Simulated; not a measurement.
# Li2Br4Cs2, PBE: a self-consistent calculation at fixed positions

Program: an electronic-structure code (development build), plane waves with its own PAW datasets. The cell is a slab in vacuum. It was generated, and needn't be a real material.

## Input

Lengths are in Å, energies in eV and positions fractional. Keys for the starting density, mixing and convergence are left out.

```yaml
crystal:
  lattice:
    - [9.807295, 0.0, 0.0]
    - [-0.162707, -7.502725, 0.0]
    - [0.0, 0.0, 18.29241668]
  atoms:
    - { symbol: Li, position: [0.081675, 0.229135, 0.53706864] }
    - { symbol: Li, position: [0.317174, 0.773574, 0.46226249] }
    - { symbol: Br, position: [0.231146, 0.00164, 0.51911155] }
    - { symbol: Br, position: [0.228892, 0.540083, 0.49986015] }
    - { symbol: Br, position: [0.591351, 0.727031, 0.48287857] }
    - { symbol: Br, position: [0.837223, 0.237318, 0.51750625] }
    - { symbol: Cs, position: [0.945823, 0.757172, 0.47717142] }
    - { symbol: Cs, position: [0.539599, 0.266062, 0.53773751] }
kpoints:
  mp_grid: { grid: [2, 3, 1], shift: [0.5, 0.5, 0.0] }
magnetization:
  spin_polarized: false
scf:
  occupations: { method: fermi_dirac }
hamiltonian:
  pseudopotentials: { kind: paw }
  xc: pbe
basis:
  ecutwfc: 420
```

## Result

- Free energy: -22894.9053 eV per cell, -2861.8632 eV per atom (its zero depends on the PAW datasets)
- Energy extrapolated to zero smearing: -22894.9053 eV per cell
- Valence electrons: 52
- k-points at the start of the run: 3
- Spin: not polarised

Electrons near each atom are the smooth valence density's integral over a sphere (radii in Å: Li 1.40, Br 1.40, Cs 1.40). The spheres may overlap, only waves up to 11 Å⁻¹ are summed, and the values aren't ionic charges.

| Atom | Electrons |
|---|---|
| Li 1 | 2.74 |
| Li 2 | 3.32 |
| Br 3 | 6.19 |
| Br 4 | 6.18 |
| Br 5 | 6.07 |
| Br 6 | 6.13 |
| Cs 7 | 6.70 |
| Cs 8 | 6.71 |

Long-wave Fourier components of the smooth valence density, as its integral over the cell times exp(-iG·r), in electrons:

| h k l | d, Å | Re | Im |
|---|---|---|---|
| 0 0 1 | 18.292 | -50.1 | 1.60 |
| 1 0 0 | 9.805 | 0.46 | -3.00 |
| 0 0 2 | 9.146 | 44.9 | -2.88 |
| 1 0 1 | 8.642 | -0.35 | 2.11 |
| 1 0 -1 | 8.642 | -0.81 | 3.86 |
| 0 1 0 | 7.503 | 0.04 | 1.56 |
| 0 1 1 | 6.941 | 4.99 | -0.93 |
| 0 1 -1 | 6.941 | -5.01 | -2.36 |
| 1 0 2 | 6.688 | 0.46 | -1.43 |
| 1 0 -2 | 6.688 | 1.30 | -4.43 |
| 0 0 3 | 6.098 | -37.3 | 3.60 |
| 1 -1 0 | 6.022 | -1.66 | -2.26 |
| 1 1 0 | 5.897 | 5.51 | 0.74 |
| 0 1 2 | 5.801 | -9.25 | 0.53 |

This state isn't known to be the ground state.
